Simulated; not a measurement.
# SbNaF6, r2SCAN: a self-consistent calculation at fixed positions

Program: an electronic-structure code (development build), plane waves with its own PAW datasets. The cell is a known structure type with other elements put in, at an estimated volume. It was generated, and needn't be a real material.

## Input

Lengths are in Å, energies in eV and positions fractional. Keys for the starting density, mixing and convergence are left out.

```yaml
crystal:
  lattice:
    - [5.348634, 0.0, 0.0]
    - [-2.674317, 4.632056, 0.0]
    - [0.0, -3.088034, 4.943016]
  atoms:
    - { symbol: Sb, position: [0.0, 0.0, 0.0] }
    - { symbol: Na, position: [0.5, 0.0, 0.5] }
    - { symbol: F, position: [0.399, 0.214, 0.24] }
    - { symbol: F, position: [0.026, 0.425, 0.24] }
    - { symbol: F, position: [0.815, 0.841, 0.24] }
    - { symbol: F, position: [0.601, 0.786, 0.76] }
    - { symbol: F, position: [0.974, 0.575, 0.76] }
    - { symbol: F, position: [0.185, 0.159, 0.76] }
kpoints:
  mp_grid: { grid: [4, 5, 4], shift: [0.5, 0.5, 0.0] }
magnetization:
  spin_polarized: false
scf:
  occupations: { method: fermi_dirac, width: 0.0122 }
  lower_state_search: "off"
hamiltonian:
  pseudopotentials: { kind: paw }
  xc: r2scan
basis:
  ecutwfc: 500
```

## Result

- Free energy: -12849.9218 eV per cell, -1606.2402 eV per atom (its zero depends on the PAW datasets)
- Energy extrapolated to zero smearing: -12849.9218 eV per cell
- Valence electrons: 66
- k-points at the start of the run: 40
- Spin: not polarised

Electrons near each atom are the smooth valence density's integral over a sphere (radii in Å: Sb 1.40, Na 1.40, F 0.96). The spheres may overlap, only waves up to 11 Å⁻¹ are summed, and the values aren't ionic charges.

| Atom | Electrons |
|---|---|
| Sb 1 | 13.55 |
| Na 2 | 8.16 |
| F 3 | 6.71 |
| F 4 | 6.71 |
| F 5 | 6.71 |
| F 6 | 6.71 |
| F 7 | 6.71 |
| F 8 | 6.71 |

Long-wave Fourier components of the smooth valence density, as the integral over the cell of the density times exp(-iG·r), in electrons:

| h k l | d, Å | Re | Im |
|---|---|---|---|
| 0 0 1 | 4.943 | 6.18 | 0.00 |
| 0 1 -1 | 4.421 | 10.7 | 0.00 |
| 1 0 0 | 4.421 | 10.7 | 0.00 |
| 1 -1 0 | 4.421 | 10.7 | 0.00 |
| 0 1 0 | 3.929 | 15.9 | 0.00 |
| 1 0 -1 | 3.929 | 15.9 | 0.00 |
| 1 -1 1 | 3.929 | 15.9 | 0.00 |
| 0 1 -2 | 2.894 | 17.0 | 0.00 |
| 1 0 1 | 2.894 | 17.0 | 0.00 |
| 1 -1 -1 | 2.894 | 17.0 | 0.00 |
| 1 1 -1 | 2.674 | 0.75 | 0.00 |
| 1 -2 1 | 2.674 | 0.75 | 0.00 |
| 2 -1 0 | 2.674 | 0.75 | 0.00 |
| 0 1 1 | 2.498 | -4.59 | 0.00 |

This state isn't known to be the ground state.
